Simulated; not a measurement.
# Ti2S6Ba2, r2SCAN +U: a self-consistent calculation at fixed positions

Program: an electronic-structure code (development build), plane waves with its own PAW datasets. The cell is a slab in vacuum. It was generated, and needn't be a real material.

## Input

Lengths are in Å, energies in eV and positions fractional. Keys for the starting density, mixing and convergence are left out.

```yaml
crystal:
  lattice:
    - [6.52013, 0.0, 0.0]
    - [-3.367681, -5.668959, 0.0]
    - [0.0, 0.0, 21.42255931]
  atoms:
    - { symbol: Ti, position: [0.040831, 0.014825, 0.53054176], spin: 1.0 }
    - { symbol: Ti, position: [0.0124, 0.007449, 0.39677799], spin: 1.0 }
    - { symbol: S, position: [0.369445, 0.18028, 0.60054578] }
    - { symbol: S, position: [0.193022, 0.842002, 0.45514249] }
    - { symbol: S, position: [0.861216, 0.669516, 0.60322201] }
    - { symbol: S, position: [0.670469, 0.837625, 0.46139702] }
    - { symbol: S, position: [0.830903, 0.12212, 0.5921542] }
    - { symbol: S, position: [0.183695, 0.330486, 0.45650671] }
    - { symbol: Ba, position: [0.690814, 0.339415, 0.46231962] }
    - { symbol: Ba, position: [0.384644, 0.672267, 0.59210713] }
kpoints:
  mp_grid: { grid: [3, 3, 1], shift: [0.5, 0.5, 0.0] }
magnetization:
  spin_polarized: true
scf:
  occupations: { method: fermi_dirac }
hamiltonian:
  pseudopotentials: { kind: paw }
  xc: r2scan
  hubbard:
    projectors: all-electron-ortho-atomic
    sites: [{ species: Ti, l: d, u_eff: 6.55 }]
efield:
  axis: 3
  dipole_correction: true
basis:
  ecutwfc: 500
```

## Result

- Free energy: -22375.8466 eV per cell, -2237.5847 eV per atom (its zero depends on the PAW datasets)
- Energy extrapolated to zero smearing: -22375.7929 eV per cell
- Valence electrons: 80
- k-points at the start of the run: 5
- Spin: collinear
- Total spin moment of the cell: about 1.0 μB

Electrons near each atom are the smooth valence density's integral over a sphere (radii in Å: Ti 1.40, S 1.32, Ba 1.40). The spheres may overlap, only waves up to 11 Å⁻¹ are summed, and the values aren't ionic charges. The spin moments are the program's own, from other spheres that don't overlap.

| Atom | Electrons | Spin moment, μB |
|---|---|---|
| Ti 1 | 11.03 | 0.30 |
| Ti 2 | 11.06 | 1.35 |
| S 3 | 5.22 | -0.16 |
| S 4 | 5.47 | -0.10 |
| S 5 | 5.16 | -0.23 |
| S 6 | 5.42 | -0.13 |
| S 7 | 5.32 | -0.27 |
| S 8 | 5.54 | -0.08 |
| Ba 9 | 7.33 | 0.00 |
| Ba 10 | 7.34 | 0.00 |

Long-wave Fourier components of the smooth valence density, as its integral over the cell times exp(-iG·r), in electrons:

| h k l | d, Å | Re | Im |
|---|---|---|---|
| 0 0 1 | 21.423 | -70.3 | 3.90 |
| 0 0 2 | 10.711 | 45.6 | -4.87 |
| 0 0 3 | 7.141 | -16.5 | 2.02 |
| 1 -1 0 | 5.698 | 19.0 | -0.92 |
| 0 1 0 | 5.669 | 19.1 | -0.61 |
| 1 0 0 | 5.606 | 15.4 | -1.82 |
| 1 -1 1 | 5.507 | -17.3 | -2.30 |
| 1 -1 -1 | 5.507 | -15.6 | 3.93 |
| 0 1 1 | 5.480 | -18.5 | -3.03 |
| 0 1 -1 | 5.480 | -15.1 | 4.86 |
| 1 0 1 | 5.423 | -13.7 | -3.82 |
| 1 0 -1 | 5.423 | -13.5 | 7.04 |
| 0 0 4 | 5.356 | -6.18 | 3.01 |
| 1 -1 2 | 5.031 | 11.7 | 3.60 |

This state isn't known to be the ground state.
